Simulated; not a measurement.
# NaNiO2, PBE: a self-consistent calculation at fixed positions

Program: an electronic-structure code (development build), plane waves with its own PAW datasets. The cell is a known structure type with other elements put in, at an estimated volume. It was generated, and needn't be a real material.

## Input

Lengths are in Å, energies in eV and positions fractional. Keys for the starting density, mixing and convergence are left out.

```yaml
crystal:
  lattice:
    - [0.81418972, -2.90336508, 0.0]
    - [0.0, 1.56583977, -2.57693052]
    - [4.76957, 2.90336508, 0.0]
  atoms:
    - { symbol: Na, position: [0.0, 0.0, 0.0] }
    - { symbol: Ni, position: [0.5, 0.5, 0.5], spin: 2, spin_axis: [1.0, 0.0, 0.0] }
    - { symbol: O, position: [0.222, 0.778, 0.666] }
    - { symbol: O, position: [0.778, 0.222, 0.334] }
kpoints:
  mp_grid: { grid: [7, 7, 4], shift: [0.0, 0.0, 0.0] }
magnetization:
  noncollinear: true
  spin_orbit: false
  spin_spiral: { q: [0.0, 0.0, 0.5] }
scf:
  occupations: { method: gaussian, width: 0.0153 }
hamiltonian:
  pseudopotentials: { kind: paw }
  xc: pbe
basis:
  ecutwfc: 420
```

## Result

- Free energy: -8460.2979 eV per cell, -2115.0745 eV per atom (its zero depends on the PAW datasets)
- Energy extrapolated to zero smearing: -8460.2978 eV per cell
- Valence electrons: 39
- k-points at the start of the run: 60
- Spin: spinor wavefunctions

Electrons near each atom are the smooth valence density's integral over a sphere (radii in Å: Na 1.40, Ni 1.38, O 0.95). The spheres may overlap, only waves up to 11 Å⁻¹ are summed, and the values aren't ionic charges. The spin moments are the program's own, under a smooth weight round each atom that overlaps its neighbours', so an atom can show some of a neighbour's spin and they needn't add up to the total. Each is in the spiral's frame at its atom.

| Atom | Electrons | Spin moment (x, y, z), μB |
|---|---|---|
| Na 1 | 8.40 | 0.00, 0.00, 0.00 |
| Ni 2 | 18.48 | 0.76, 0.00, 0.00 |
| O 3 | 5.65 | 0.16, -0.09, 0.00 |
| O 4 | 5.65 | 0.16, 0.09, 0.00 |

Long-wave Fourier components of the smooth valence density, as its integral over the cell times exp(-iG·r), in electrons:

| h k l | d, Å | Re | Im |
|---|---|---|---|
| 0 0 1 | 5.305 | -13.8 | 0.00 |
| 0 0 2 | 2.653 | 14.8 | 0.00 |
| 0 1 0 | 2.577 | -4.84 | 0.00 |
| 1 0 0 | 2.577 | -4.84 | 0.00 |
| 1 -1 -1 | 2.577 | -4.84 | 0.00 |
| 1 0 -1 | 2.481 | 11.0 | 0.00 |
| 1 -1 0 | 2.481 | 11.0 | 0.00 |
| 0 1 1 | 2.481 | 11.0 | 0.00 |
| 1 -1 -2 | 2.183 | 22.0 | 0.00 |
| 0 1 -1 | 2.183 | 22.0 | 0.00 |
| 1 0 1 | 2.183 | 22.0 | 0.00 |
| 0 1 2 | 2.019 | -0.53 | 0.00 |
| 1 0 -2 | 2.019 | -0.53 | 0.00 |
| 1 -1 1 | 2.019 | -0.53 | 0.00 |

This state isn't known to be the ground state.
